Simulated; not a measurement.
# Br3NLi6, a composed functional: a self-consistent calculation at fixed positions

Program: an electronic-structure code (development build), plane waves with its own PAW datasets. The cell matches entry 4004099 of the Crystallography Open Database, at 1.035 times its volume per atom.

## Input

Lengths are in Å, energies in eV and positions fractional. Keys for the starting density, mixing and convergence are left out.

```yaml
crystal:
  lattice:
    - [0.0, 4.514402, 4.514402]
    - [4.514402, 0.0, 4.514402]
    - [4.514402, 4.514402, 0.0]
  atoms:
    - { symbol: Br, position: [0.0, 0.0, 0.0] }
    - { symbol: Br, position: [0.75, 0.75, 0.75] }
    - { symbol: Br, position: [0.25, 0.25, 0.25] }
    - { symbol: "N", position: [0.5, 0.5, 0.5] }
    - { symbol: Li, position: [0.3176, 0.6824, 0.3176] }
    - { symbol: Li, position: [0.3176, 0.6824, 0.6824] }
    - { symbol: Li, position: [0.6824, 0.3176, 0.6824] }
    - { symbol: Li, position: [0.6824, 0.3176, 0.3176] }
    - { symbol: Li, position: [0.3176, 0.3176, 0.6824] }
    - { symbol: Li, position: [0.6824, 0.6824, 0.3176] }
kpoints:
  mp_grid: { grid: [4, 4, 4], shift: [0.0, 0.0, 0.0] }
magnetization:
  spin_polarized: false
scf:
  occupations: { method: cold, width: 0.1331 }
  lower_state_search: "off"
hamiltonian:
  pseudopotentials: { kind: paw }
  xc: { exchange: slater, correlation: pbe }
basis:
  ecutwfc: 420
```

## Result

- Free energy: -9531.7446 eV per cell, -953.1745 eV per atom (its zero depends on the PAW datasets)
- Energy extrapolated to zero smearing: -9531.7446 eV per cell
- Valence electrons: 44
- k-points at the start of the run: 8
- Spin: not polarised

Electrons near each atom are the smooth valence density's integral over a sphere (radii in Å: Br 1.40, N 1.02, Li 1.40). The spheres may overlap, only waves up to 11 Å⁻¹ are summed, and the values aren't ionic charges.

| Atom | Electrons |
|---|---|
| Br 1 | 6.02 |
| Br 2 | 5.97 |
| Br 3 | 5.97 |
| N 4 | 5.19 |
| Li 5 | 3.67 |
| Li 6 | 3.67 |
| Li 7 | 3.67 |
| Li 8 | 3.67 |
| Li 9 | 3.67 |
| Li 10 | 3.67 |

Long-wave Fourier components of the smooth valence density, as its integral over the cell times exp(-iG·r), in electrons:

| h k l | d, Å | Re | Im |
|---|---|---|---|
| 0 0 1 | 5.213 | -5.43 | 0.00 |
| 0 1 0 | 5.213 | -5.43 | 0.00 |
| 1 0 0 | 5.213 | -5.43 | 0.00 |
| 1 1 1 | 5.213 | -5.43 | 0.00 |
| 0 1 1 | 4.514 | 5.91 | 0.00 |
| 1 0 1 | 4.514 | 5.91 | 0.00 |
| 1 1 0 | 4.514 | 5.91 | 0.00 |
| 0 1 -1 | 3.192 | 12.4 | 0.00 |
| 1 0 -1 | 3.192 | 12.4 | 0.00 |
| 1 1 2 | 3.192 | 12.4 | 0.00 |
| 1 2 1 | 3.192 | 12.4 | 0.00 |
| 1 -1 0 | 3.192 | 12.4 | 0.00 |
| 2 1 1 | 3.192 | 12.4 | 0.00 |
| 0 1 2 | 2.722 | -0.67 | 0.00 |

This state isn't known to be the ground state.
